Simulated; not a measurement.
# Te, PBE: a self-consistent calculation at fixed positions

Program: an electronic-structure code (development build), plane waves with its own PAW datasets. The system is an isolated atom, molecule or cluster in a periodic box.

## Input

Lengths are in Å, energies in eV and positions fractional. Keys for the starting density, mixing and convergence are left out.

```yaml
crystal:
  lattice:
    - [9.067605, 0.0, 0.0]
    - [0.0, 8.061799, 0.0]
    - [0.0, 0.0, 7.197112]
  atoms:
    - { symbol: Te, position: [0.973214, 0.455378, 0.620758] }
kpoints:
  mp_grid: { grid: [1, 1, 1], shift: [0.0, 0.0, 0.0] }
magnetization:
  spin_polarized: false
scf:
  occupations: { method: fermi_dirac }
  lower_state_search: "off"
hamiltonian:
  pseudopotentials: { kind: paw }
  xc: pbe
basis:
  ecutwfc: 420
```

## Result

- Free energy: -6977.1765 eV per cell, -6977.1765 eV per atom (its zero depends on the PAW datasets)
- Energy extrapolated to zero smearing: -6976.9856 eV per cell
- Valence electrons: 16
- k-points at the start of the run: 1
- Spin: not polarised

Electrons near each atom are the smooth valence density's integral over a sphere (radii in Å: Te 1.40). The spheres may overlap, only waves up to 11 Å⁻¹ are summed, and the values aren't ionic charges.

| Atom | Electrons |
|---|---|
| Te 1 | 13.82 |

Long-wave Fourier components of the smooth valence density, as its integral over the cell times exp(-iG·r), in electrons:

| h k l | d, Å | Re | Im |
|---|---|---|---|
| 1 0 0 | 9.068 | 14.7 | 2.49 |
| 0 1 0 | 8.062 | -14.0 | -4.04 |
| 0 0 1 | 7.197 | -10.4 | 9.83 |
| 1 1 0 | 6.025 | -12.3 | -5.91 |
| 1 -1 0 | 6.025 | -13.6 | 1.52 |
| 1 0 1 | 5.637 | -11.1 | 7.44 |
| 1 0 -1 | 5.637 | -8.02 | -10.7 |
| 0 1 1 | 5.369 | 11.7 | -6.05 |
| 0 1 -1 | 5.369 | 6.66 | 11.3 |
| 1 1 1 | 4.620 | 11.8 | -3.77 |
| 1 1 -1 | 4.620 | 4.39 | 11.5 |
| 1 -1 1 | 4.620 | 7.96 | -9.45 |
| 1 -1 -1 | 4.620 | 9.86 | 7.44 |
| 2 0 0 | 4.534 | 11.5 | 4.04 |

This state isn't known to be the ground state.
